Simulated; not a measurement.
# Br6Sb2, PBE: a self-consistent calculation at fixed positions

Program: an electronic-structure code (development build), plane waves with its own PAW datasets. The cell is a known structure type with other elements put in, then strained and with its atoms displaced. It was generated, and needn't be a real material.

## Input

Lengths are in Å, energies in eV and positions fractional. Keys for the starting density, mixing and convergence are left out.

```yaml
crystal:
  lattice:
    - [3.456022, 6.290643, -0.027629]
    - [3.551269, -6.345756, 0.1166]
    - [2.259415, 0.05538, -6.243899]
  atoms:
    - { symbol: Br, position: [0.240799, 0.235771, 0.798359] }
    - { symbol: Br, position: [0.77599, 0.796081, 0.191261] }
    - { symbol: Br, position: [0.9693, 0.594895, 0.752695] }
    - { symbol: Br, position: [0.412983, 0.04941, 0.255801] }
    - { symbol: Br, position: [0.034868, 0.381195, 0.287538] }
    - { symbol: Br, position: [0.606484, 0.978167, 0.726853] }
    - { symbol: Sb, position: [0.178548, 0.842819, 0.981971] }
    - { symbol: Sb, position: [0.839025, 0.175897, 0.985043] }
kpoints:
  mp_grid: { grid: [3, 3, 3], shift: [0.0, 0.5, 0.0] }
magnetization:
  spin_polarized: false
scf:
  occupations: { method: fermi_dirac }
  lower_state_search: "off"
hamiltonian:
  pseudopotentials: { kind: paw }
  xc: pbe
basis:
  ecutwfc: 420
```

## Result

- Free energy: -29672.0347 eV per cell, -3709.0043 eV per atom (its zero depends on the PAW datasets)
- Energy extrapolated to zero smearing: -29672.0346 eV per cell
- Valence electrons: 72
- k-points at the start of the run: 14
- Spin: not polarised

Electrons near each atom are the smooth valence density's integral over a sphere (radii in Å: Br 1.40, Sb 1.40). The spheres may overlap, only waves up to 11 Å⁻¹ are summed, and the values aren't ionic charges.

| Atom | Electrons |
|---|---|
| Br 1 | 6.09 |
| Br 2 | 6.08 |
| Br 3 | 6.13 |
| Br 4 | 6.06 |
| Br 5 | 6.02 |
| Br 6 | 6.09 |
| Sb 7 | 12.89 |
| Sb 8 | 12.92 |

Long-wave Fourier components of the smooth valence density, as its integral over the cell times exp(-iG·r), in electrons:

| h k l | d, Å | Re | Im |
|---|---|---|---|
| 1 -1 0 | 6.316 | -16.8 | 0.98 |
| 0 0 1 | 6.271 | 26.9 | 2.68 |
| 0 1 0 | 5.917 | 16.7 | -2.59 |
| 1 0 0 | 5.810 | 15.0 | -0.34 |
| 1 0 1 | 5.087 | 13.3 | 0.81 |
| 0 1 1 | 5.081 | 13.1 | 0.25 |
| 1 -1 1 | 4.502 | -6.18 | -3.06 |
| 1 -1 -1 | 4.400 | -8.34 | 0.71 |
| 0 1 -1 | 3.800 | 10.2 | 0.18 |
| 1 0 -1 | 3.741 | 8.36 | -1.39 |
| 1 -2 0 | 3.589 | -21.3 | -1.41 |
| 2 -1 0 | 3.518 | -21.8 | 1.35 |
| 1 1 1 | 3.428 | 14.5 | 0.16 |
| 2 -1 1 | 3.358 | 0.39 | -2.11 |

This state isn't known to be the ground state.
